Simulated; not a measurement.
# Pd5Sr, HSE06: a self-consistent calculation at fixed positions

Program: an electronic-structure code (development build), plane waves with its own PAW datasets. The cell is strained, with displaced atoms. It was generated, and needn't be a real material.

## Input

Lengths are in Å, energies in eV and positions fractional. Keys for the starting density, mixing and convergence are left out.

```yaml
crystal:
  lattice:
    - [2.842379, 4.746235, -0.005525]
    - [-2.679337, 4.652102, -0.017027]
    - [0.009385, -0.010623, 4.409087]
  atoms:
    - { symbol: Pd, position: [0.339519, 0.319642, 0.007866], spin: 1.0 }
    - { symbol: Pd, position: [0.658961, 0.674143, 0.004963], spin: 1.0 }
    - { symbol: Pd, position: [0.499317, 0.488854, 0.500087], spin: 1.0 }
    - { symbol: Pd, position: [0.489367, 0.995859, 0.507636], spin: 1.0 }
    - { symbol: Pd, position: [0.004265, 0.496827, 0.511613], spin: 1.0 }
    - { symbol: Sr, position: [0.006881, 0.000185, 0.006608] }
kpoints:
  mp_grid: { grid: [4, 4, 4], shift: [0, 0, 0] }
magnetization:
  spin_polarized: true
scf:
  occupations: { method: fermi_dirac, width: 0.0701 }
hamiltonian:
  pseudopotentials: { kind: paw }
  xc: hse06
basis:
  ecutwfc: 420
```

## Result

- Free energy: -38425.5543 eV per cell, -6404.2591 eV per atom (its zero depends on the PAW datasets)
- Energy extrapolated to zero smearing: -38425.5391 eV per cell
- Valence electrons: 100
- k-points at the start of the run: 36
- Spin: collinear, with every site's spin moment under 0.01 μB

Electrons near each atom are the smooth valence density's integral over a sphere (radii in Å: Pd 1.40, Sr 1.40). The spheres may overlap, only waves up to 11 Å⁻¹ are summed, and the values aren't ionic charges.

| Atom | Electrons |
|---|---|
| Pd 1 | 17.35 |
| Pd 2 | 17.33 |
| Pd 3 | 17.36 |
| Pd 4 | 17.39 |
| Pd 5 | 17.31 |
| Sr 6 | 8.01 |

Long-wave Fourier components of the smooth valence density, as its integral over the cell times exp(-iG·r), in electrons:

| h k l | d, Å | Re | Im |
|---|---|---|---|
| 1 0 0 | 4.832 | -24.3 | -1.86 |
| 1 1 0 | 4.697 | -23.6 | -0.87 |
| 0 1 0 | 4.689 | -21.3 | -1.22 |
| 0 0 1 | 4.409 | -7.92 | 0.32 |
| 1 0 1 | 3.259 | 3.96 | 1.57 |
| 1 0 -1 | 3.255 | 4.23 | 0.31 |
| 1 1 -1 | 3.223 | 4.21 | 0.76 |
| 0 1 -1 | 3.222 | 6.59 | 0.67 |
| 1 1 1 | 3.207 | 4.61 | -1.56 |
| 0 1 1 | 3.202 | 6.14 | 0.49 |
| 2 1 0 | 2.765 | 14.8 | 1.51 |
| 1 -1 0 | 2.760 | 14.7 | -1.13 |
| 1 2 0 | 2.684 | 14.5 | -1.90 |
| 2 0 0 | 2.416 | 23.7 | 0.46 |

This state isn't known to be the ground state.
